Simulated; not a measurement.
# BBaAg2Se4, r2SCAN: a self-consistent calculation at fixed positions

Program: an electronic-structure code (development build), plane waves with its own PAW datasets. The cell is a known structure type with other elements put in, at an estimated volume. It was generated, and needn't be a real material.

## Input

Lengths are in Å, energies in eV and positions fractional. Keys for the starting density, mixing and convergence are left out.

```yaml
crystal:
  lattice:
    - [-3.412692, 3.511814, 3.9905]
    - [3.412692, -3.511814, 3.9905]
    - [3.412692, 3.511814, -3.9905]
  atoms:
    - { symbol: B, position: [0.5, 0.5, 0.0] }
    - { symbol: Ba, position: [0.0, 0.0, 0.0] }
    - { symbol: Ag, position: [0.7092, 0.2092, 0.5] }
    - { symbol: Ag, position: [0.2908, 0.7908, 0.5] }
    - { symbol: Se, position: [0.85125, 0.85325, 0.384] }
    - { symbol: Se, position: [0.46925, 0.46725, 0.616] }
    - { symbol: Se, position: [0.14875, 0.53275, 0.002] }
    - { symbol: Se, position: [0.53075, 0.14675, 0.998] }
kpoints:
  mp_grid: { grid: [4, 4, 4], shift: [0.5, 0.5, 0.5] }
magnetization:
  spin_polarized: false
scf:
  occupations: { method: fermi_dirac, width: 0.0167 }
  lower_state_search: "off"
hamiltonian:
  pseudopotentials: { kind: paw }
  xc: r2scan
basis:
  ecutwfc: 500
```

## Result

- Free energy: -43246.3997 eV per cell, -5405.8000 eV per atom (its zero depends on the PAW datasets)
- Energy extrapolated to zero smearing: -43246.3983 eV per cell
- Valence electrons: 115
- k-points at the start of the run: 17
- Spin: not polarised

Electrons near each atom are the smooth valence density's integral over a sphere (radii in Å: B 1.15, Ba 1.40, Ag 1.40, Se 1.40). The spheres may overlap, only waves up to 11 Å⁻¹ are summed, and the values aren't ionic charges.

| Atom | Electrons |
|---|---|
| B 1 | 2.37 |
| Ba 2 | 7.37 |
| Ag 3 | 18.06 |
| Ag 4 | 18.06 |
| Se 5 | 15.08 |
| Se 6 | 15.08 |
| Se 7 | 15.08 |
| Se 8 | 15.08 |

Long-wave Fourier components of the smooth valence density, as its integral over the cell times exp(-iG·r), in electrons:

| h k l | d, Å | Re | Im |
|---|---|---|---|
| 0 1 -1 | 5.273 | -14.6 | 0.00 |
| 1 0 0 | 5.273 | -14.6 | 0.00 |
| 0 1 0 | 5.187 | 2.30 | 0.00 |
| 1 0 -1 | 5.187 | 2.30 | 0.00 |
| 0 0 1 | 4.895 | -16.7 | 0.00 |
| 1 -1 0 | 4.895 | -16.7 | 0.00 |
| 1 1 -1 | 3.990 | -40.7 | 0.00 |
| 1 -1 1 | 3.512 | -1.50 | 0.00 |
| 1 -1 -1 | 3.413 | -2.47 | 0.00 |
| 0 2 -1 | 3.093 | 24.9 | -35.0 |
| 1 1 0 | 3.093 | 24.9 | 35.0 |
| 1 1 -2 | 3.093 | 24.9 | 35.0 |
| 2 0 -1 | 3.093 | 24.9 | -35.0 |
| 0 1 -2 | 2.908 | 14.2 | -22.9 |

This state isn't known to be the ground state.
